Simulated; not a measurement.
# Ba2Au4S4, a composed functional: a self-consistent calculation at fixed positions

Program: an electronic-structure code (development build), plane waves with its own PAW datasets. The cell is a slab in vacuum. It was generated, and needn't be a real material.

## Input

Lengths are in Å, energies in eV and positions fractional. Keys for the starting density, mixing and convergence are left out.

```yaml
crystal:
  lattice:
    - [7.734924, 0.0, 0.0]
    - [2.509938, 5.764859, 0.0]
    - [0.0, 0.0, 21.25813606]
  atoms:
    - { symbol: Ba, position: [0.103761, 0.199477, 0.60015309] }
    - { symbol: Ba, position: [0.505513, 0.496309, 0.53362162] }
    - { symbol: Au, position: [0.801014, 0.857926, 0.56581248] }
    - { symbol: Au, position: [0.103631, 0.453312, 0.4319993] }
    - { symbol: Au, position: [0.592482, 0.959768, 0.43402561] }
    - { symbol: Au, position: [0.10287, 0.944039, 0.43451856] }
    - { symbol: S, position: [0.489486, 0.009285, 0.53868418] }
    - { symbol: S, position: [0.890796, 0.310413, 0.47187939] }
    - { symbol: S, position: [0.115799, 0.703583, 0.59899887] }
    - { symbol: S, position: [0.310896, 0.59993, 0.39984691] }
kpoints:
  mp_grid: { grid: [3, 3, 1], shift: [0.5, 0.0, 0.0] }
magnetization:
  spin_polarized: false
scf:
  occupations: { method: fermi_dirac }
  lower_state_search: "off"
hamiltonian:
  pseudopotentials: { kind: paw }
  xc: { exchange: r2scan, correlation: pbesol }
efield:
  axis: 3
  dipole_correction: true
basis:
  ecutwfc: 500
```

## Result

- Free energy: -68299.7443 eV per cell, -6829.9744 eV per atom (its zero depends on the PAW datasets)
- Energy extrapolated to zero smearing: -68299.7332 eV per cell
- Valence electrons: 120
- k-points at the start of the run: 5
- Spin: not polarised

Electrons near each atom are the smooth valence density's integral over a sphere (radii in Å: Ba 1.40, Au 1.40, S 1.32). The spheres may overlap, only waves up to 11 Å⁻¹ are summed, and the values aren't ionic charges.

| Atom | Electrons |
|---|---|
| Ba 1 | 7.34 |
| Ba 2 | 7.36 |
| Au 3 | 17.94 |
| Au 4 | 17.97 |
| Au 5 | 17.65 |
| Au 6 | 17.95 |
| S 7 | 5.56 |
| S 8 | 5.50 |
| S 9 | 5.42 |
| S 10 | 5.56 |

Long-wave Fourier components of the smooth valence density, as its integral over the cell times exp(-iG·r), in electrons:

| h k l | d, Å | Re | Im |
|---|---|---|---|
| 0 0 1 | 21.258 | -107 | -7.37 |
| 0 0 2 | 10.629 | 73.9 | 14.3 |
| 1 0 0 | 7.092 | 18.0 | -5.13 |
| 0 0 3 | 7.086 | -31.1 | -19.7 |
| 1 0 1 | 6.727 | -23.6 | 3.16 |
| 1 0 -1 | 6.727 | -6.19 | 2.62 |
| 1 0 2 | 5.899 | 22.8 | 3.91 |
| 1 0 -2 | 5.899 | -8.81 | 1.03 |
| 0 1 0 | 5.765 | 18.7 | 14.1 |
| 1 1 0 | 5.731 | -16.4 | 16.1 |
| 0 1 1 | 5.564 | -18.6 | -11.3 |
| 0 1 -1 | 5.564 | -15.8 | -13.4 |
| 1 1 1 | 5.534 | 13.8 | -14.0 |
| 1 1 -1 | 5.534 | 16.3 | -14.2 |

This state isn't known to be the ground state.
